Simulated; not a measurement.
# Sb2Zr6Fe, PBE: a self-consistent calculation at fixed positions

Program: an electronic-structure code (development build), plane waves with its own PAW datasets. The cell is a known structure type with other elements put in, then strained and with its atoms displaced. It was generated, and needn't be a real material.

## Input

Lengths are in Å, energies in eV and positions fractional. Keys for the starting density, mixing and convergence are left out.

```yaml
crystal:
  lattice:
    - [7.551788, -0.036103, 0.020798]
    - [-3.80716, 6.657697, 0.120643]
    - [0.00973, 0.070786, 3.588659]
  atoms:
    - { symbol: Sb, position: [0.362398, 0.66727, 0.550913] }
    - { symbol: Sb, position: [0.656695, 0.309467, 0.480013] }
    - { symbol: Zr, position: [0.592044, 0.005072, 0.896993] }
    - { symbol: Zr, position: [0.397651, 0.405448, 0.061435] }
    - { symbol: Zr, position: [0.008166, 0.545667, 0.986497] }
    - { symbol: Zr, position: [0.231982, 0.998063, 0.563667] }
    - { symbol: Zr, position: [0.784142, 0.753765, 0.494618] }
    - { symbol: Zr, position: [0.97948, 0.236199, 0.42414] }
    - { symbol: Fe, position: [0.978564, 0.978298, 0.003988] }
kpoints:
  mp_grid: { grid: [3, 3, 5], shift: [0.0, 0.5, 0.0] }
magnetization:
  spin_polarized: false
scf:
  occupations: { method: fermi_dirac }
  lower_state_search: "off"
hamiltonian:
  pseudopotentials: { kind: paw }
  xc: pbe
basis:
  ecutwfc: 420
```

## Result

- Free energy: -42554.3212 eV per cell, -4728.2579 eV per atom (its zero depends on the PAW datasets)
- Energy extrapolated to zero smearing: -42554.1792 eV per cell
- Valence electrons: 118
- k-points at the start of the run: 23
- Spin: not polarised

Electrons near each atom are the smooth valence density's integral over a sphere (radii in Å: Sb 1.40, Zr 1.40, Fe 1.40). The spheres may overlap, only waves up to 11 Å⁻¹ are summed, and the values aren't ionic charges.

| Atom | Electrons |
|---|---|
| Sb 1 | 13.54 |
| Sb 2 | 13.60 |
| Zr 3 | 10.31 |
| Zr 4 | 10.15 |
| Zr 5 | 10.18 |
| Zr 6 | 10.22 |
| Zr 7 | 10.31 |
| Zr 8 | 10.35 |
| Fe 9 | 16.25 |

Long-wave Fourier components of the smooth valence density, as its integral over the cell times exp(-iG·r), in electrons:

| h k l | d, Å | Re | Im |
|---|---|---|---|
| 0 1 0 | 6.636 | 6.68 | -1.83 |
| 1 -1 0 | 6.591 | 5.02 | 3.15 |
| 1 0 0 | 6.536 | 5.84 | 3.03 |
| 1 -2 0 | 3.833 | 18.9 | -9.45 |
| 1 1 0 | 3.801 | 17.5 | 4.65 |
| 2 -1 0 | 3.776 | 17.5 | -2.55 |
| 0 0 1 | 3.587 | -7.77 | 3.12 |
| 0 2 0 | 3.318 | 7.82 | 2.98 |
| 2 -2 0 | 3.295 | 9.96 | -3.71 |
| 2 0 0 | 3.268 | 11.4 | 6.38 |
| 0 1 1 | 3.209 | -0.55 | 6.40 |
| 1 0 1 | 3.177 | 15.2 | -6.59 |
| 1 -1 -1 | 3.170 | 9.24 | 8.68 |
| 1 -1 1 | 3.131 | 8.82 | -4.61 |

This state isn't known to be the ground state.
